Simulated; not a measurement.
# Ge6Sc10, a composed functional: a self-consistent calculation at fixed positions

Program: an electronic-structure code (development build), plane waves with its own PAW datasets. The cell is a known structure type with other elements put in, at an estimated volume. It was generated, and needn't be a real material.

## Input

Lengths are in Å, energies in eV and positions fractional. Keys for the starting density, mixing and convergence are left out.

```yaml
crystal:
  lattice:
    - [8.02909, 0.0, 0.0]
    - [-4.014545, 6.953397, 0.0]
    - [0.0, 0.0, 5.49939]
  atoms:
    - { symbol: Ge, position: [0.615, 0.0, 0.25] }
    - { symbol: Ge, position: [0.615, 0.615, 0.75] }
    - { symbol: Ge, position: [0.0, 0.615, 0.25] }
    - { symbol: Ge, position: [0.385, 0.0, 0.75] }
    - { symbol: Ge, position: [0.385, 0.385, 0.25] }
    - { symbol: Ge, position: [0.0, 0.385, 0.75] }
    - { symbol: Sc, position: [0.3333, 0.6667, 0.0] }
    - { symbol: Sc, position: [0.6666, 0.3333, 0.5] }
    - { symbol: Sc, position: [0.6667, 0.3333, 0.0] }
    - { symbol: Sc, position: [0.3334, 0.6667, 0.5] }
    - { symbol: Sc, position: [0.24, 0.0, 0.25] }
    - { symbol: Sc, position: [0.24, 0.24, 0.75] }
    - { symbol: Sc, position: [0.0, 0.24, 0.25] }
    - { symbol: Sc, position: [0.76, 0.0, 0.75] }
    - { symbol: Sc, position: [0.76, 0.76, 0.25] }
    - { symbol: Sc, position: [0.0, 0.76, 0.75] }
kpoints:
  mp_grid: { grid: [3, 3, 4], shift: [0.0, 0.0, 0.0] }
magnetization:
  spin_polarized: false
scf:
  occupations: { method: fermi_dirac }
  lower_state_search: "off"
hamiltonian:
  pseudopotentials: { kind: paw }
  xc: { exchange: { b88: 0.74, rpbe: 0.26 }, correlation: pbe }
basis:
  ecutwfc: 420
```

## Result

- Free energy: -47243.9071 eV per cell, -2952.7442 eV per atom (its zero depends on the PAW datasets)
- Energy extrapolated to zero smearing: -47243.7245 eV per cell
- Valence electrons: 194
- k-points at the start of the run: 14
- Spin: not polarised

Electrons near each atom are the smooth valence density's integral over a sphere (radii in Å: Ge 1.40, Sc 1.40). The spheres may overlap, only waves up to 11 Å⁻¹ are summed, and the values aren't ionic charges.

| Atom | Electrons |
|---|---|
| Ge 1 | 13.19 |
| Ge 2 | 13.19 |
| Ge 3 | 13.19 |
| Ge 4 | 13.19 |
| Ge 5 | 13.19 |
| Ge 6 | 13.19 |
| Sc 7 | 9.69 |
| Sc 8 | 9.69 |
| Sc 9 | 9.69 |
| Sc 10 | 9.69 |
| Sc 11 | 9.54 |
| Sc 12 | 9.53 |
| Sc 13 | 9.53 |
| Sc 14 | 9.54 |
| Sc 15 | 9.53 |
| Sc 16 | 9.53 |

Long-wave Fourier components of the smooth valence density, as its integral over the cell times exp(-iG·r), in electrons:

| h k l | d, Å | Re | Im |
|---|---|---|---|
| 0 1 0 | 6.953 | -10.4 | 0.00 |
| 1 0 0 | 6.953 | -10.5 | 0.00 |
| 1 -1 0 | 6.953 | -10.5 | 0.00 |
| 1 1 0 | 4.014 | -13.0 | 0.00 |
| 1 -2 0 | 4.014 | -13.0 | 0.00 |
| 2 -1 0 | 4.014 | -13.0 | 0.00 |
| 0 2 0 | 3.477 | -1.92 | 0.00 |
| 2 0 0 | 3.477 | -1.91 | 0.00 |
| 2 -2 0 | 3.477 | -1.91 | 0.00 |
| 1 1 1 | 3.243 | 22.0 | 0.00 |
| 1 1 -1 | 3.243 | -22.0 | 0.00 |
| 1 -2 1 | 3.243 | 22.0 | 0.00 |
| 1 -2 -1 | 3.243 | -22.0 | 0.00 |
| 2 -1 1 | 3.243 | -22.0 | 0.00 |

This state isn't known to be the ground state.
